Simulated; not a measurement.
# Sn2Ni2Ru2, PBE: a self-consistent calculation at fixed positions

Program: an electronic-structure code (development build), plane waves with its own PAW datasets. The cell is a known structure type with other elements put in, at an estimated volume. It was generated, and needn't be a real material.

## Input

Lengths are in Å, energies in eV and positions fractional. Keys for the starting density, mixing and convergence are left out.

```yaml
crystal:
  lattice:
    - [2.095931, 3.630253, 0.0]
    - [-2.095931, 3.630253, 0.0]
    - [0.0, 0.0, 5.298838]
  atoms:
    - { symbol: Sn, position: [0.3333, 0.3334, 0.25] }
    - { symbol: Sn, position: [0.6666, 0.6667, 0.75] }
    - { symbol: Ni, position: [0.3333, 0.3334, 0.75] }
    - { symbol: Ni, position: [0.6666, 0.6667, 0.25] }
    - { symbol: Ru, position: [0.0, 0.0, 0.0] }
    - { symbol: Ru, position: [0.0, 0.0, 0.5] }
kpoints:
  mp_grid: { grid: [5, 5, 4], shift: [0.0, 0.0, 0.0] }
magnetization:
  spin_polarized: false
scf:
  occupations: { method: methfessel_paxton, width: 0.0359 }
  lower_state_search: "off"
hamiltonian:
  pseudopotentials: { kind: paw }
  xc: pbe
basis:
  ecutwfc: 420
```

## Result

- Free energy: -35484.6747 eV per cell, -5914.1125 eV per atom (its zero depends on the PAW datasets)
- Energy extrapolated to zero smearing: -35484.6744 eV per cell
- Valence electrons: 96
- k-points at the start of the run: 27
- Spin: not polarised

Electrons near each atom are the smooth valence density's integral over a sphere (radii in Å: Sn 1.40, Ni 1.38, Ru 1.40). The spheres may overlap, only waves up to 11 Å⁻¹ are summed, and the values aren't ionic charges.

| Atom | Electrons |
|---|---|
| Sn 1 | 12.79 |
| Sn 2 | 12.79 |
| Ni 3 | 18.17 |
| Ni 4 | 18.17 |
| Ru 5 | 15.39 |
| Ru 6 | 15.39 |

Long-wave Fourier components of the smooth valence density, as its integral over the cell times exp(-iG·r), in electrons:

| h k l | d, Å | Re | Im |
|---|---|---|---|
| 0 1 0 | 3.630 | -1.73 | 0.01 |
| 1 0 0 | 3.630 | -1.73 | -0.01 |
| 1 1 0 | 3.630 | -1.71 | 0.00 |
| 0 1 1 | 2.995 | 9.52 | 0.00 |
| 0 1 -1 | 2.995 | -9.52 | 0.00 |
| 1 0 1 | 2.995 | 9.52 | 0.00 |
| 1 0 -1 | 2.995 | -9.52 | 0.00 |
| 1 1 1 | 2.995 | -9.52 | 0.00 |
| 1 1 -1 | 2.995 | 9.52 | 0.00 |
| 0 0 2 | 2.649 | -23.0 | 0.00 |
| 0 1 2 | 2.140 | 29.6 | -0.01 |
| 0 1 -2 | 2.140 | 29.6 | -0.01 |
| 1 0 2 | 2.140 | 29.6 | 0.01 |
| 1 0 -2 | 2.140 | 29.6 | 0.01 |

This state isn't known to be the ground state.
